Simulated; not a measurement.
# Yb4Sb4Cd2, PBE: a self-consistent calculation at fixed positions

Program: an electronic-structure code (development build), plane waves with its own PAW datasets. The cell is a crystal's, with a point defect. It was generated, and needn't be a real material.

## Input

Lengths are in Å, energies in eV and positions fractional. Keys for the starting density, mixing and convergence are left out.

```yaml
crystal:
  lattice:
    - [4.655399, 0.015655, -0.013001]
    - [2.298178, -8.735758, 0.004686]
    - [0.020207, 0.00922, -7.228488]
  atoms:
    - { symbol: Yb, position: [0.20349, 0.404128, 0.528423] }
    - { symbol: Yb, position: [0.707657, 0.600237, 0.999306] }
    - { symbol: Yb, position: [0.572744, 0.019415, 0.773025] }
    - { symbol: Yb, position: [0.628988, 0.958496, 0.292863] }
    - { symbol: Sb, position: [0.122071, 0.787942, 0.63944] }
    - { symbol: Cd, position: [0.862992, 0.227571, 0.121749] }
    - { symbol: Sb, position: [0.105841, 0.918098, 0.989181] }
    - { symbol: Sb, position: [0.931204, 0.123733, 0.451577] }
    - { symbol: Cd, position: [0.315469, 0.380838, 0.019502] }
    - { symbol: Sb, position: [0.712963, 0.636967, 0.477302] }
kpoints:
  mp_grid: { grid: [4, 2, 3], shift: [0.0, 0.5, 0.5] }
magnetization:
  spin_polarized: false
scf:
  occupations: { method: fermi_dirac }
  lower_state_search: "off"
hamiltonian:
  pseudopotentials: { kind: paw }
  xc: pbe
basis:
  ecutwfc: 420
```

## Result

- Free energy: -97628.7484 eV per cell, -9762.8748 eV per atom (its zero depends on the PAW datasets)
- Energy extrapolated to zero smearing: -97628.5483 eV per cell
- Valence electrons: 196
- k-points at the start of the run: 12
- Spin: not polarised

Electrons near each atom are the smooth valence density's integral over a sphere (radii in Å: Yb 1.40, Sb 1.40, Cd 1.40). The spheres may overlap, only waves up to 11 Å⁻¹ are summed, and the values aren't ionic charges.

| Atom | Electrons |
|---|---|
| Yb 1 | 22.03 |
| Yb 2 | 21.95 |
| Yb 3 | 22.10 |
| Yb 4 | 22.20 |
| Sb 5 | 13.17 |
| Cd 6 | 18.93 |
| Sb 7 | 13.30 |
| Sb 8 | 13.39 |
| Cd 9 | 18.82 |
| Sb 10 | 13.23 |

Long-wave Fourier components of the smooth valence density, as its integral over the cell times exp(-iG·r), in electrons:

| h k l | d, Å | Re | Im |
|---|---|---|---|
| 0 1 0 | 8.743 | 12.4 | -6.94 |
| 0 0 1 | 7.228 | 8.01 | -5.25 |
| 0 1 -1 | 5.578 | 10.0 | -4.15 |
| 0 1 1 | 5.564 | -19.5 | -5.57 |
| 1 0 0 | 4.506 | -1.25 | 21.6 |
| 1 1 0 | 4.491 | -21.9 | 12.9 |
| 0 2 0 | 4.372 | 28.8 | 8.72 |
| 1 0 1 | 3.834 | 11.8 | 5.42 |
| 1 1 1 | 3.823 | 2.20 | -20.3 |
| 1 0 -1 | 3.814 | -34.5 | 16.5 |
| 1 1 -1 | 3.807 | 28.5 | -9.02 |
| 0 2 -1 | 3.745 | 0.43 | -6.09 |
| 0 2 1 | 3.737 | 0.96 | 7.85 |
| 1 -1 0 | 3.650 | 9.08 | 32.0 |

This state isn't known to be the ground state.
